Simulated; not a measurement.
# NiW2S4, r2SCAN +U: a self-consistent calculation at fixed positions

Program: an electronic-structure code (development build), plane waves with its own PAW datasets. The cell is a known structure type with other elements put in, then strained and with its atoms displaced. It was generated, and needn't be a real material.

## Input

Lengths are in Å, energies in eV and positions fractional. Keys for the starting density, mixing and convergence are left out.

```yaml
crystal:
  lattice:
    - [-0.078616, 3.490311, 0.000191]
    - [6.092006, -0.136166, -0.093053]
    - [-2.981257, 1.812668, -5.948462]
  atoms:
    - { symbol: Ni, position: [0.070237, 0.989305, 0.939474] }
    - { symbol: W, position: [0.316885, 0.701858, 0.489797] }
    - { symbol: W, position: [0.780771, 0.224529, 0.461784] }
    - { symbol: S, position: [0.383687, 0.976797, 0.262129] }
    - { symbol: S, position: [0.606266, 0.008959, 0.743174] }
    - { symbol: S, position: [0.87612, 0.470496, 0.282601] }
    - { symbol: S, position: [0.150082, 0.572878, 0.745287] }
kpoints:
  mp_grid: { grid: [5, 4, 3], shift: [0.5, 0.5, 0.0] }
magnetization:
  spin_polarized: true
scf:
  occupations: { method: fermi_dirac }
hamiltonian:
  pseudopotentials: { kind: paw }
  xc: r2scan
  hubbard:
    projectors: all-electron-ortho-atomic
    sites:
      - { species: Ni, l: d, u_eff: 3.14 }
      - { species: W, l: d, u_eff: 3.08 }
basis:
  ecutwfc: 500
```

## Result

- Free energy: -30256.4152 eV per cell, -4322.3450 eV per atom (its zero depends on the PAW datasets)
- Energy extrapolated to zero smearing: -30256.3873 eV per cell
- Valence electrons: 70
- k-points at the start of the run: 30
- Spin: collinear
- Total spin moment of the cell: about 2.0 μB

Electrons near each atom are the smooth valence density's integral over a sphere (radii in Å: Ni 1.38, W 1.40, S 1.32). The spheres may overlap, only waves up to 11 Å⁻¹ are summed, and the values aren't ionic charges. The spin moments are the program's own, from other spheres that don't overlap.

| Atom | Electrons | Spin moment, μB |
|---|---|---|
| Ni 1 | 17.71 | 1.18 |
| W 2 | 12.91 | -1.11 |
| W 3 | 12.57 | 1.49 |
| S 4 | 5.66 | 0.09 |
| S 5 | 5.78 | 0.04 |
| S 6 | 5.87 | 0.04 |
| S 7 | 5.69 | 0.04 |

Long-wave Fourier components of the smooth valence density, as its integral over the cell times exp(-iG·r), in electrons:

| h k l | d, Å | Re | Im |
|---|---|---|---|
| 0 0 1 | 5.993 | -9.22 | 2.77 |
| 0 1 0 | 5.499 | 15.1 | 2.39 |
| 0 1 -1 | 5.356 | 21.4 | -4.99 |
| 0 1 1 | 3.391 | 11.5 | 6.32 |
| 1 0 1 | 3.350 | 17.9 | -2.18 |
| 1 0 0 | 3.348 | 10.2 | -6.01 |
| 0 1 -2 | 3.291 | 5.90 | -8.99 |
| 1 -1 1 | 3.086 | 22.0 | -7.13 |
| 0 2 -1 | 3.042 | 22.0 | 1.78 |
| 0 0 2 | 2.996 | 13.3 | 14.9 |
| 1 1 0 | 2.969 | 21.5 | -5.95 |
| 1 -1 0 | 2.761 | -7.57 | 0.24 |
| 0 2 0 | 2.749 | 8.94 | -4.85 |
| 1 -1 2 | 2.726 | 8.80 | 5.48 |

This state isn't known to be the ground state.
